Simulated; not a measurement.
# SiTe2Sc2, a composed functional: a self-consistent calculation at fixed positions

Program: an electronic-structure code (development build), plane waves with its own PAW datasets. The cell is a crystal's, with a point defect. It was generated, and needn't be a real material.

## Input

Lengths are in Å, energies in eV and positions fractional. Keys for the starting density, mixing and convergence are left out.

```yaml
crystal:
  lattice:
    - [3.782944, -0.018287, 0.044838]
    - [-0.018287, 3.811825, 0.064021]
    - [0.099731, 0.142399, 8.434415]
  atoms:
    - { symbol: Si, position: [0.523416, 0.498386, 0.012256] }
    - { symbol: Te, position: [0.982958, 0.487575, 0.623547] }
    - { symbol: Te, position: [0.508981, 0.03342, 0.362401] }
    - { symbol: Sc, position: [0.990741, 0.497867, 0.240711] }
    - { symbol: Sc, position: [0.50574, 0.990384, 0.741812] }
kpoints:
  mp_grid: { grid: [5, 5, 2], shift: [0.0, 0.0, 0.5] }
magnetization:
  spin_polarized: false
scf:
  occupations: { method: methfessel_paxton, width: 0.1207 }
  lower_state_search: "off"
hamiltonian:
  pseudopotentials: { kind: paw }
  xc:
    exchange: { pbe: { weight: 1.0, kappa: 0.675, mu: 0.1706 } }
    correlation: lda
basis:
  ecutwfc: 420
```

## Result

- Free energy: -18915.5092 eV per cell, -3783.1018 eV per atom (its zero depends on the PAW datasets)
- Energy extrapolated to zero smearing: -18915.5086 eV per cell
- Valence electrons: 58
- k-points at the start of the run: 25
- Spin: not polarised

Electrons near each atom are the smooth valence density's integral over a sphere (radii in Å: Si 1.40, Te 1.40, Sc 1.40). The spheres may overlap, only waves up to 11 Å⁻¹ are summed, and the values aren't ionic charges.

| Atom | Electrons |
|---|---|
| Si 1 | 3.07 |
| Te 2 | 14.34 |
| Te 3 | 14.33 |
| Sc 4 | 9.69 |
| Sc 5 | 9.57 |

Long-wave Fourier components of the smooth valence density, as its integral over the cell times exp(-iG·r), in electrons:

| h k l | d, Å | Re | Im |
|---|---|---|---|
| 0 0 1 | 8.429 | -16.6 | -1.16 |
| 0 0 2 | 4.215 | -15.5 | -2.25 |
| 0 1 0 | 3.810 | -2.24 | -2.92 |
| 1 0 0 | 3.782 | -1.91 | 2.86 |
| 0 1 1 | 3.517 | -3.27 | 0.94 |
| 1 0 1 | 3.482 | -1.57 | 0.52 |
| 0 1 -1 | 3.429 | 0.08 | 3.03 |
| 1 0 -1 | 3.420 | -1.22 | -2.39 |
| 0 1 2 | 2.875 | -1.19 | 18.1 |
| 1 0 2 | 2.849 | 1.38 | -18.3 |
| 0 0 3 | 2.810 | 14.6 | 1.63 |
| 1 0 -2 | 2.782 | 0.27 | 16.8 |
| 0 1 -2 | 2.780 | -3.40 | -17.5 |
| 1 -1 0 | 2.698 | -27.7 | -1.35 |

This state isn't known to be the ground state.
